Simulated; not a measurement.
# Co2Nb2O8, a composed functional: a self-consistent calculation at fixed positions

Program: an electronic-structure code (development build), plane waves with its own PAW datasets. The cell matches entry 2002264 of the Crystallography Open Database, at 1.011 times its volume per atom.

## Input

Lengths are in Å, energies in eV and positions fractional. Keys for the starting density, mixing and convergence are left out.

```yaml
crystal:
  lattice:
    - [0.0, 3.762967, 0.0]
    - [6.087093, -1.881483, 0.0]
    - [1.976365, 0.0, -6.230304]
  atoms:
    - { symbol: Co, position: [0.1947, 0.3894, 0.1998] }
    - { symbol: Co, position: [0.8053, 0.6106, 0.8002] }
    - { symbol: Nb, position: [0.1026, 0.2052, 0.7678] }
    - { symbol: Nb, position: [0.8974, 0.7948, 0.2322] }
    - { symbol: O, position: [0.263, 0.526, 0.857] }
    - { symbol: O, position: [0.737, 0.474, 0.143] }
    - { symbol: O, position: [0.36, 0.72, 0.202] }
    - { symbol: O, position: [0.64, 0.28, 0.798] }
    - { symbol: O, position: [0.059, 0.118, 0.133] }
    - { symbol: O, position: [0.941, 0.882, 0.867] }
    - { symbol: O, position: [0.137, 0.274, 0.488] }
    - { symbol: O, position: [0.863, 0.726, 0.512] }
kpoints:
  mp_grid: { grid: [5, 3, 3], shift: [0.5, 0.0, 0.5] }
magnetization:
  spin_polarized: false
scf:
  occupations: { method: fermi_dirac }
  lower_state_search: "off"
hamiltonian:
  pseudopotentials: { kind: paw }
  xc: { exchange: r2scan, correlation: pbe }
basis:
  ecutwfc: 500
```

## Result

- Free energy: -23942.3457 eV per cell, -1995.1955 eV per atom (its zero depends on the PAW datasets)
- Energy extrapolated to zero smearing: -23942.3453 eV per cell
- Valence electrons: 108
- k-points at the start of the run: 23
- Spin: not polarised

Electrons near each atom are the smooth valence density's integral over a sphere (radii in Å: Co 1.39, Nb 1.40, O 0.95). The spheres may overlap, only waves up to 11 Å⁻¹ are summed, and the values aren't ionic charges.

| Atom | Electrons |
|---|---|
| Co 1 | 17.58 |
| Co 2 | 17.58 |
| Nb 3 | 12.35 |
| Nb 4 | 12.35 |
| O 5 | 5.71 |
| O 6 | 5.71 |
| O 7 | 5.86 |
| O 8 | 5.86 |
| O 9 | 5.85 |
| O 10 | 5.85 |
| O 11 | 5.88 |
| O 12 | 5.88 |

Long-wave Fourier components of the smooth valence density, as its integral over the cell times exp(-iG·r), in electrons:

| h k l | d, Å | Re | Im |
|---|---|---|---|
| 0 0 1 | 6.230 | 18.7 | 0.00 |
| 0 1 0 | 5.802 | -24.3 | 0.00 |
| 0 1 1 | 5.081 | -3.66 | 0.00 |
| 0 1 -1 | 3.722 | -7.32 | 0.00 |
| 1 -1 0 | 3.579 | 30.0 | 0.00 |
| 1 0 0 | 3.579 | 30.0 | 0.00 |
| 1 0 1 | 3.237 | -15.7 | 0.00 |
| 1 -1 -1 | 3.237 | -15.7 | 0.00 |
| 0 1 2 | 3.174 | 5.55 | 0.00 |
| 0 0 2 | 3.115 | -35.1 | 0.00 |
| 0 2 1 | 3.000 | 34.8 | 0.00 |
| 1 0 -1 | 2.986 | 18.1 | 0.00 |
| 1 -1 1 | 2.986 | 18.1 | 0.00 |
| 0 2 0 | 2.901 | -14.1 | 0.00 |

This state isn't known to be the ground state.
